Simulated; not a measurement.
# DyIn, a composed functional: a self-consistent calculation at fixed positions

Program: an electronic-structure code (development build), plane waves with its own PAW datasets. The cell is a known structure type with other elements put in, at an estimated volume. It was generated, and needn't be a real material.

## Input

Lengths are in Å, energies in eV and positions fractional. Keys for the starting density, mixing and convergence are left out.

```yaml
crystal:
  lattice:
    - [3.756693, 0.0, 0.0]
    - [0.0, 3.756693, 0.0]
    - [0.0, 0.0, 3.756693]
  atoms:
    - { symbol: Dy, position: [0.0, 0.0, 0.0] }
    - { symbol: In, position: [0.5, 0.5, 0.5] }
kpoints:
  mp_grid: { grid: [5, 5, 5], shift: [0.0, 0.0, 0.0] }
magnetization:
  spin_polarized: false
scf:
  occupations: { method: fermi_dirac }
  lower_state_search: standard
hamiltonian:
  pseudopotentials: { kind: paw }
  xc: { exchange: r2scan, correlation: pbesol }
basis:
  ecutwfc: 500
```

## Result

- Free energy: -16246.6565 eV per cell, -8123.3283 eV per atom (its zero depends on the PAW datasets)
- Energy extrapolated to zero smearing: -16246.5005 eV per cell
- Valence electrons: 33
- k-points at the start of the run: 63 (the crystal's symmetry wasn't imposed)
- Spin: not polarised

Electrons near each atom are the smooth valence density's integral over a sphere (radii in Å: Dy 1.40, In 1.40). The spheres may overlap, only waves up to 11 Å⁻¹ are summed, and the values aren't ionic charges.

| Atom | Electrons |
|---|---|
| Dy 1 | 17.82 |
| In 2 | 11.54 |

Long-wave Fourier components of the smooth valence density, as its integral over the cell times exp(-iG·r), in electrons:

| h k l | d, Å | Re | Im |
|---|---|---|---|
| 0 0 1 | 3.757 | 5.42 | 0.00 |
| 0 1 0 | 3.757 | 5.42 | 0.00 |
| 1 0 0 | 3.757 | 5.42 | 0.00 |
| 0 1 1 | 2.656 | 18.2 | 0.00 |
| 0 1 -1 | 2.656 | 18.2 | 0.00 |
| 1 0 1 | 2.656 | 18.2 | 0.00 |
| 1 0 -1 | 2.656 | 18.2 | 0.00 |
| 1 1 0 | 2.656 | 18.2 | 0.00 |
| 1 -1 0 | 2.656 | 18.2 | 0.00 |
| 1 1 1 | 2.169 | 4.39 | 0.00 |
| 1 1 -1 | 2.169 | 4.39 | 0.00 |
| 1 -1 1 | 2.169 | 4.39 | 0.00 |
| 1 -1 -1 | 2.169 | 4.39 | 0.00 |
| 0 0 2 | 1.878 | 12.3 | 0.00 |

This state isn't known to be the ground state.
